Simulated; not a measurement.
# Sn4Cu4Gd3, a composed functional: a self-consistent calculation at fixed positions

Program: an electronic-structure code (development build), plane waves with its own PAW datasets. The cell is a slab in vacuum. It was generated, and needn't be a real material.

## Input

Lengths are in Å, energies in eV and positions fractional. Keys for the starting density, mixing and convergence are left out.

```yaml
crystal:
  lattice:
    - [6.960818, 0.0, 0.0]
    - [-3.566373, 7.695317, 0.0]
    - [0.0, 0.0, 12.287376]
  atoms:
    - { symbol: Sn, position: [0.795266, 0.987177, 0.029599] }
    - { symbol: Sn, position: [0.20145, 0.985469, 0.03295] }
    - { symbol: Cu, position: [0.065937, 0.505924, 0.315208] }
    - { symbol: Cu, position: [0.844819, 0.302639, 0.089039] }
    - { symbol: Cu, position: [0.441286, 0.506845, 0.317006] }
    - { symbol: Cu, position: [0.460751, 0.296553, 0.090026] }
    - { symbol: Gd, position: [0.455716, 0.906218, 0.202041] }
    - { symbol: Gd, position: [0.072955, 0.142803, 0.245375] }
    - { symbol: Gd, position: [0.83872, 0.673332, 0.154694] }
    - { symbol: Sn, position: [0.653734, 0.294778, 0.277469] }
    - { symbol: Sn, position: [0.266169, 0.510863, 0.123147] }
kpoints:
  mp_grid: { grid: [3, 3, 1], shift: [0.0, 0.5, 0.0] }
magnetization:
  spin_polarized: false
scf:
  occupations: { method: fermi_dirac }
hamiltonian:
  pseudopotentials: { kind: paw }
  xc: { exchange: r2scan, correlation: pbe }
basis:
  ecutwfc: 500
```

## Result

- Free energy: -78682.7290 eV per cell, -7152.9754 eV per atom (its zero depends on the PAW datasets)
- Energy extrapolated to zero smearing: -78682.5155 eV per cell
- Valence electrons: 186
- k-points at the start of the run: 5
- Spin: not polarised

Electrons near each atom are the smooth valence density's integral over a sphere (radii in Å: Sn 1.40, Cu 1.40, Gd 1.40). The spheres may overlap, only waves up to 11 Å⁻¹ are summed, and the values aren't ionic charges.

| Atom | Electrons |
|---|---|
| Sn 1 | 12.29 |
| Sn 2 | 12.31 |
| Cu 3 | 18.29 |
| Cu 4 | 18.41 |
| Cu 5 | 18.27 |
| Cu 6 | 18.44 |
| Gd 7 | 15.85 |
| Gd 8 | 15.84 |
| Gd 9 | 15.80 |
| Sn 10 | 12.31 |
| Sn 11 | 12.25 |

Long-wave Fourier components of the smooth valence density, as the integral over the cell of the density times exp(-iG·r), in electrons:

| h k l | d, Å | Re | Im |
|---|---|---|---|
| 0 0 1 | 12.287 | 65.7 | -130 |
| 0 1 0 | 7.695 | -22.3 | -31.6 |
| 0 1 1 | 6.522 | 1.24 | 15.0 |
| 0 1 -1 | 6.522 | 41.2 | -44.1 |
| 1 -1 0 | 6.369 | -1.71 | 3.24 |
| 1 0 0 | 6.316 | -1.67 | -3.17 |
| 0 0 2 | 6.144 | -31.1 | -47.2 |
| 1 -1 1 | 5.654 | 7.48 | -6.14 |
| 1 -1 -1 | 5.654 | -3.76 | -14.4 |
| 1 0 1 | 5.617 | -3.76 | 13.7 |
| 1 0 -1 | 5.617 | 7.60 | 5.62 |
| 0 1 2 | 4.801 | 15.9 | -18.4 |
| 0 1 -2 | 4.801 | 35.1 | 12.6 |
| 1 -1 2 | 4.422 | -8.92 | -8.02 |

This state isn't known to be the ground state. Spin polarisation was switched off, and a magnetic state may lie much lower.
